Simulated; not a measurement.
# IrSr2Hg6, a composed functional: a self-consistent calculation at fixed positions

Program: an electronic-structure code (development build), plane waves with its own PAW datasets. The cell is a known structure type with other elements put in, then strained and with its atoms displaced. It was generated, and needn't be a real material.

## Input

Lengths are in Å, energies in eV and positions fractional. Keys for the starting density, mixing and convergence are left out.

```yaml
crystal:
  lattice:
    - [0.122619, 4.971153, 4.74818]
    - [4.853415, 0.108774, 4.762024]
    - [5.120847, 5.25243, -0.158658]
  atoms:
    - { symbol: Ir, position: [0.980811, 0.987136, 0.013775] }
    - { symbol: Sr, position: [0.21518, 0.285695, 0.251249] }
    - { symbol: Sr, position: [0.707815, 0.7696, 0.773452] }
    - { symbol: Hg, position: [0.74437, 0.207293, 0.250277] }
    - { symbol: Hg, position: [0.253062, 0.741008, 0.205771] }
    - { symbol: Hg, position: [0.236874, 0.785495, 0.778359] }
    - { symbol: Hg, position: [0.752481, 0.216187, 0.785748] }
    - { symbol: Hg, position: [0.180216, 0.238424, 0.860259] }
    - { symbol: Hg, position: [0.73374, 0.783935, 0.22384] }
kpoints:
  mp_grid: { grid: [3, 3, 3], shift: [0.5, 0.0, 0.0] }
magnetization:
  spin_polarized: false
scf:
  occupations: { method: methfessel_paxton, width: 0.0908 }
  lower_state_search: "off"
hamiltonian:
  pseudopotentials: { kind: paw }
  xc: { exchange: b88, correlation: pbe }
basis:
  ecutwfc: 420
```

## Result

- Free energy: -102213.0861 eV per cell, -11357.0096 eV per atom (its zero depends on the PAW datasets)
- Energy extrapolated to zero smearing: -102213.0858 eV per cell
- Valence electrons: 157
- k-points at the start of the run: 14
- Spin: not polarised

Electrons near each atom are the smooth valence density's integral over a sphere (radii in Å: Ir 1.40, Sr 1.40, Hg 1.40). The spheres may overlap, only waves up to 11 Å⁻¹ are summed, and the values aren't ionic charges.

| Atom | Electrons |
|---|---|
| Ir 1 | 17.88 |
| Sr 2 | 8.02 |
| Sr 3 | 8.02 |
| Hg 4 | 18.92 |
| Hg 5 | 18.85 |
| Hg 6 | 19.04 |
| Hg 7 | 18.84 |
| Hg 8 | 18.98 |
| Hg 9 | 19.02 |

Long-wave Fourier components of the smooth valence density, as its integral over the cell times exp(-iG·r), in electrons:

| h k l | d, Å | Re | Im |
|---|---|---|---|
| 0 0 1 | 5.968 | 41.6 | -5.21 |
| 1 1 1 | 5.716 | 26.8 | 2.71 |
| 0 1 0 | 5.559 | 29.4 | 1.49 |
| 1 0 0 | 5.542 | 20.1 | 3.21 |
| 1 0 1 | 5.044 | 33.2 | -3.02 |
| 0 1 1 | 4.913 | 31.4 | 0.35 |
| 1 1 0 | 4.831 | 33.7 | 2.06 |
| 1 1 2 | 3.664 | -6.00 | -10.5 |
| 0 1 -1 | 3.548 | 0.02 | -3.44 |
| 1 0 -1 | 3.493 | 1.15 | -11.4 |
| 2 1 1 | 3.432 | -6.18 | -2.63 |
| 1 2 1 | 3.398 | -2.94 | 11.2 |
| 1 -1 0 | 3.391 | -6.76 | 17.1 |
| 1 0 2 | 3.128 | 16.7 | -5.71 |

This state isn't known to be the ground state.
